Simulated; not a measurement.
# I4Sr4H4Cl, PBE: a self-consistent calculation at fixed positions

Program: an electronic-structure code (development build), plane waves with its own PAW datasets. The cell is a crystal's, with a point defect. It was generated, and needn't be a real material.

## Input

Lengths are in Å, energies in eV and positions fractional. Keys for the starting density, mixing and convergence are left out.

```yaml
crystal:
  lattice:
    - [8.764194, 0.255202, -0.026468]
    - [0.127601, 4.778759, -0.012471]
    - [-0.021753, -0.020499, 7.728301]
  atoms:
    - { symbol: I, position: [0.123128, 0.255784, 0.660588] }
    - { symbol: I, position: [0.624024, 0.238767, 0.666203] }
    - { symbol: I, position: [0.379095, 0.76537, 0.350101] }
    - { symbol: I, position: [0.87914, 0.744202, 0.331797] }
    - { symbol: Sr, position: [0.1247, 0.248899, 0.17315] }
    - { symbol: Sr, position: [0.626377, 0.262608, 0.177907] }
    - { symbol: Sr, position: [0.370416, 0.751611, 0.818514] }
    - { symbol: Sr, position: [0.86133, 0.747792, 0.81977] }
    - { symbol: H, position: [0.370874, 0.251064, 0.99971] }
    - { symbol: H, position: [0.869131, 0.24523, 0.009369] }
    - { symbol: H, position: [0.119727, 0.758241, 0.995774] }
    - { symbol: H, position: [0.626466, 0.74383, 0.01376] }
    - { symbol: Cl, position: [0.663739, 0.851405, 0.490558] }
kpoints:
  mp_grid: { grid: [2, 4, 3], shift: [0.5, 0.5, 0.5] }
magnetization:
  spin_polarized: false
scf:
  occupations: { method: fermi_dirac }
  lower_state_search: "off"
hamiltonian:
  pseudopotentials: { kind: paw }
  xc: pbe
basis:
  ecutwfc: 420
```

## Result

- Free energy: -45379.3386 eV per cell, -3490.7184 eV per atom (its zero depends on the PAW datasets)
- Energy extrapolated to zero smearing: -45379.2744 eV per cell
- Valence electrons: 119
- k-points at the start of the run: 12
- Spin: not polarised

Electrons near each atom are the smooth valence density's integral over a sphere (radii in Å: I 1.40, Sr 1.40, H 0.66, Cl 1.28). The spheres may overlap, only waves up to 11 Å⁻¹ are summed, and the values aren't ionic charges.

| Atom | Electrons |
|---|---|
| I 1 | 15.14 |
| I 2 | 15.29 |
| I 3 | 15.18 |
| I 4 | 15.28 |
| Sr 5 | 7.97 |
| Sr 6 | 7.97 |
| Sr 7 | 7.96 |
| Sr 8 | 7.97 |
| H 9 | 0.62 |
| H 10 | 0.62 |
| H 11 | 0.62 |
| H 12 | 0.62 |
| Cl 13 | 6.63 |

Long-wave Fourier components of the smooth valence density, as its integral over the cell times exp(-iG·r), in electrons:

| h k l | d, Å | Re | Im |
|---|---|---|---|
| 1 0 0 | 8.754 | -3.53 | 5.92 |
| 0 0 1 | 7.728 | -20.1 | 0.25 |
| 1 0 -1 | 5.810 | 3.11 | -2.68 |
| 1 0 1 | 5.777 | 4.37 | -4.40 |
| 0 1 0 | 4.773 | 3.87 | 4.27 |
| 2 0 0 | 4.377 | -2.17 | -4.61 |
| 1 1 0 | 4.292 | -6.97 | -0.69 |
| 1 -1 0 | 4.096 | 0.24 | 4.03 |
| 0 1 -1 | 4.070 | -24.4 | -4.75 |
| 0 1 1 | 4.052 | 17.0 | -4.75 |
| 0 0 2 | 3.864 | -27.8 | 0.27 |
| 2 0 -1 | 3.818 | -19.4 | 4.79 |
| 2 0 1 | 3.800 | 20.4 | 1.36 |
| 1 1 -1 | 3.764 | 6.23 | -0.02 |

This state isn't known to be the ground state.
